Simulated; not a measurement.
# Si2C2, a composed functional: a self-consistent calculation at fixed positions

Program: an electronic-structure code (development build), plane waves with its own PAW datasets. The cell matches entry 9011661 of the Crystallography Open Database, at 1.015 times its volume per atom.

## Input

Lengths are in Å, energies in eV and positions fractional. Keys for the starting density, mixing and convergence are left out.

```yaml
crystal:
  lattice:
    - [1.545646, 2.677134, 0.0]
    - [-1.545646, 2.677134, 0.0]
    - [0.0, 0.0, 5.073096]
  atoms:
    - { symbol: Si, position: [0.66667, 0.66666, 0.0] }
    - { symbol: Si, position: [0.33334, 0.33333, 0.5] }
    - { symbol: C, position: [0.66667, 0.66666, 0.375] }
    - { symbol: C, position: [0.33334, 0.33333, 0.875] }
kpoints:
  mp_grid: { grid: [4, 4, 2], shift: [0, 0, 0] }
magnetization:
  spin_polarized: false
scf:
  occupations: { method: fermi_dirac, width: 0.0202 }
hamiltonian:
  pseudopotentials: { kind: paw }
  xc:
    exchange: pbe
    correlation: pbe
    exx: { coeff: 0.158, omega: 0.252 }
basis:
  ecutwfc: 420
```

## Result

The hybrid ran on the mesh above. Its free energy and density were then corrected to a 7×7×4 mesh, by adding the change that a PBE run showed between the two meshes.

- Free energy: -1775.0602 eV per cell, -443.7650 eV per atom (its zero depends on the PAW datasets)
- Valence electrons: 16
- k-points at the start of the run: 8
- Spin: not polarised

Electrons near each atom are the smooth valence density's integral over a sphere (radii in Å: Si 1.40, C 1.06). The spheres may overlap, only waves up to 11 Å⁻¹ are summed, and the values aren't ionic charges.

| Atom | Electrons |
|---|---|
| Si 1 | 4.46 |
| Si 2 | 4.46 |
| C 3 | 4.24 |
| C 4 | 4.24 |

Long-wave Fourier components of the smooth valence density, as its integral over the cell times exp(-iG·r), in electrons:

| h k l | d, Å | Re | Im |
|---|---|---|---|
| 0 1 0 | 2.677 | -2.98 | 0.00 |
| 1 0 0 | 2.677 | -2.98 | 0.00 |
| 1 1 0 | 2.677 | -2.98 | 0.00 |
| 0 0 2 | 2.537 | 1.15 | 4.20 |
| 0 1 1 | 2.368 | 2.27 | -1.56 |
| 0 1 -1 | 2.368 | -2.27 | -1.56 |
| 1 0 1 | 2.368 | 2.27 | -1.56 |
| 1 0 -1 | 2.368 | -2.27 | -1.56 |
| 1 1 1 | 2.368 | -2.27 | 1.56 |
| 1 1 -1 | 2.368 | 2.27 | 1.56 |
| 0 1 2 | 1.841 | 0.00 | -0.96 |
| 0 1 -2 | 1.841 | 0.00 | 0.96 |
| 1 0 2 | 1.841 | 0.00 | -0.96 |
| 1 0 -2 | 1.841 | 0.00 | 0.96 |

This state isn't known to be the ground state.
